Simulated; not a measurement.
# O6W2, r2SCAN: a self-consistent calculation at fixed positions

Program: an electronic-structure code (development build), plane waves with its own PAW datasets. The cell matches entry 1521534 of the Crystallography Open Database, at 1.000 times its volume per atom.

## Input

Lengths are in Å, energies in eV and positions fractional. Keys for the starting density, mixing and convergence are left out.

```yaml
crystal:
  lattice:
    - [5.558, 0.0, 0.0]
    - [0.0, 5.558, 0.0]
    - [0.0, 0.0, 3.745]
  atoms:
    - { symbol: O, position: [0.25, 0.25, 0.478] }
    - { symbol: O, position: [0.75, 0.75, 0.522] }
    - { symbol: W, position: [0.25, 0.25, 0.9271] }
    - { symbol: W, position: [0.75, 0.75, 0.0729] }
    - { symbol: O, position: [0.0, 0.0, 0.0] }
    - { symbol: O, position: [0.5, 0.0, 0.0] }
    - { symbol: O, position: [0.5, 0.5, 0.0] }
    - { symbol: O, position: [0.0, 0.5, 0.0] }
kpoints:
  mp_grid: { grid: [3, 3, 5], shift: [0.5, 0.5, 0.0] }
magnetization:
  spin_polarized: false
scf:
  occupations: { method: cold, width: 0.1334 }
  lower_state_search: "off"
hamiltonian:
  pseudopotentials: { kind: paw }
  xc: r2scan
basis:
  ecutwfc: 500
```

## Result

- Free energy: -24207.6581 eV per cell, -3025.9573 eV per atom (its zero depends on the PAW datasets)
- Energy extrapolated to zero smearing: -24207.6581 eV per cell
- Valence electrons: 64
- k-points at the start of the run: 9
- Spin: not polarised

Electrons near each atom are the smooth valence density's integral over a sphere (radii in Å: O 0.95, W 1.40). The spheres may overlap, only waves up to 11 Å⁻¹ are summed, and the values aren't ionic charges.

| Atom | Electrons |
|---|---|
| O 1 | 5.95 |
| O 2 | 5.95 |
| W 3 | 13.38 |
| W 4 | 13.38 |
| O 5 | 5.73 |
| O 6 | 5.73 |
| O 7 | 5.73 |
| O 8 | 5.73 |

Long-wave Fourier components of the smooth valence density, as its integral over the cell times exp(-iG·r), in electrons:

| h k l | d, Å | Re | Im |
|---|---|---|---|
| 1 1 0 | 3.930 | -27.9 | 0.00 |
| 1 -1 0 | 3.930 | 27.9 | 0.00 |
| 0 0 1 | 3.745 | 25.6 | 0.00 |
| 0 1 1 | 3.106 | 5.29 | 0.00 |
| 0 1 -1 | 3.106 | -5.29 | 0.00 |
| 1 0 1 | 3.106 | 5.29 | 0.00 |
| 1 0 -1 | 3.106 | -5.29 | 0.00 |
| 0 2 0 | 2.779 | -4.39 | 0.00 |
| 2 0 0 | 2.779 | -4.39 | 0.00 |
| 1 1 1 | 2.711 | -2.93 | 0.00 |
| 1 1 -1 | 2.711 | -2.93 | 0.00 |
| 1 -1 1 | 2.711 | 2.93 | 0.00 |
| 1 -1 -1 | 2.711 | 2.93 | 0.00 |
| 0 2 1 | 2.232 | 12.2 | 0.00 |

This state isn't known to be the ground state.
